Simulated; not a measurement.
# Si4Ni4Y4, PBE: a self-consistent calculation at fixed positions

Program: an electronic-structure code (development build), plane waves with its own PAW datasets. The cell is a known structure type with other elements put in, then strained and with its atoms displaced. It was generated, and needn't be a real material.

## Input

Lengths are in Å, energies in eV and positions fractional. Keys for the starting density, mixing and convergence are left out.

```yaml
crystal:
  lattice:
    - [6.935641, -0.007591, 0.011284]
    - [-0.004732, 4.32993, -0.005904]
    - [0.012138, -0.010188, 7.465431]
  atoms:
    - { symbol: Si, position: [0.281474, 0.251625, 0.421879] }
    - { symbol: Si, position: [0.21517, 0.80236, 0.870275] }
    - { symbol: Si, position: [0.803134, 0.233794, 0.079002] }
    - { symbol: Si, position: [0.776399, 0.74413, 0.576678] }
    - { symbol: Ni, position: [0.138096, 0.204217, 0.084172] }
    - { symbol: Ni, position: [0.324486, 0.788518, 0.608777] }
    - { symbol: Ni, position: [0.700669, 0.244963, 0.405025] }
    - { symbol: Ni, position: [0.797573, 0.74818, 0.915468] }
    - { symbol: "Y", position: [0.004259, 0.289655, 0.767106] }
    - { symbol: "Y", position: [0.497635, 0.751799, 0.211134] }
    - { symbol: "Y", position: [0.497057, 0.280557, 0.74602] }
    - { symbol: "Y", position: [0.049299, 0.764383, 0.274445] }
kpoints:
  mp_grid: { grid: [3, 4, 3], shift: [0.5, 0.5, 0.5] }
magnetization:
  spin_polarized: false
scf:
  occupations: { method: fermi_dirac }
  lower_state_search: "off"
hamiltonian:
  pseudopotentials: { kind: paw }
  xc: pbe
basis:
  ecutwfc: 420
```

## Result

- Free energy: -41303.3231 eV per cell, -3441.9436 eV per atom (its zero depends on the PAW datasets)
- Energy extrapolated to zero smearing: -41303.2029 eV per cell
- Valence electrons: 132
- k-points at the start of the run: 18
- Spin: not polarised

Electrons near each atom are the smooth valence density's integral over a sphere (radii in Å: Si 1.40, Ni 1.38, Y 1.40). The spheres may overlap, only waves up to 11 Å⁻¹ are summed, and the values aren't ionic charges.

| Atom | Electrons |
|---|---|
| Si 1 | 3.33 |
| Si 2 | 3.68 |
| Si 3 | 3.48 |
| Si 4 | 3.26 |
| Ni 5 | 17.86 |
| Ni 6 | 17.87 |
| Ni 7 | 17.50 |
| Ni 8 | 17.65 |
| Y 9 | 9.14 |
| Y 10 | 8.82 |
| Y 11 | 8.94 |
| Y 12 | 9.02 |

Long-wave Fourier components of the smooth valence density, as its integral over the cell times exp(-iG·r), in electrons:

| h k l | d, Å | Re | Im |
|---|---|---|---|
| 0 0 1 | 7.465 | 3.06 | 2.40 |
| 1 0 0 | 6.936 | 4.42 | 0.84 |
| 1 0 1 | 5.089 | 24.3 | -2.20 |
| 1 0 -1 | 5.073 | 19.9 | 5.96 |
| 0 1 0 | 4.330 | 6.88 | 0.32 |
| 0 1 -1 | 3.750 | 11.4 | 4.74 |
| 0 1 1 | 3.741 | -9.80 | -2.20 |
| 0 0 2 | 3.733 | 0.94 | -0.35 |
| 1 -1 0 | 3.676 | -2.34 | -0.02 |
| 1 1 0 | 3.669 | 4.75 | -13.4 |
| 2 0 0 | 3.468 | -17.1 | -5.01 |
| 1 -1 1 | 3.304 | 42.4 | 5.78 |
| 1 1 -1 | 3.294 | -34.0 | -1.23 |
| 1 -1 -1 | 3.293 | 38.9 | 5.32 |

This state isn't known to be the ground state.
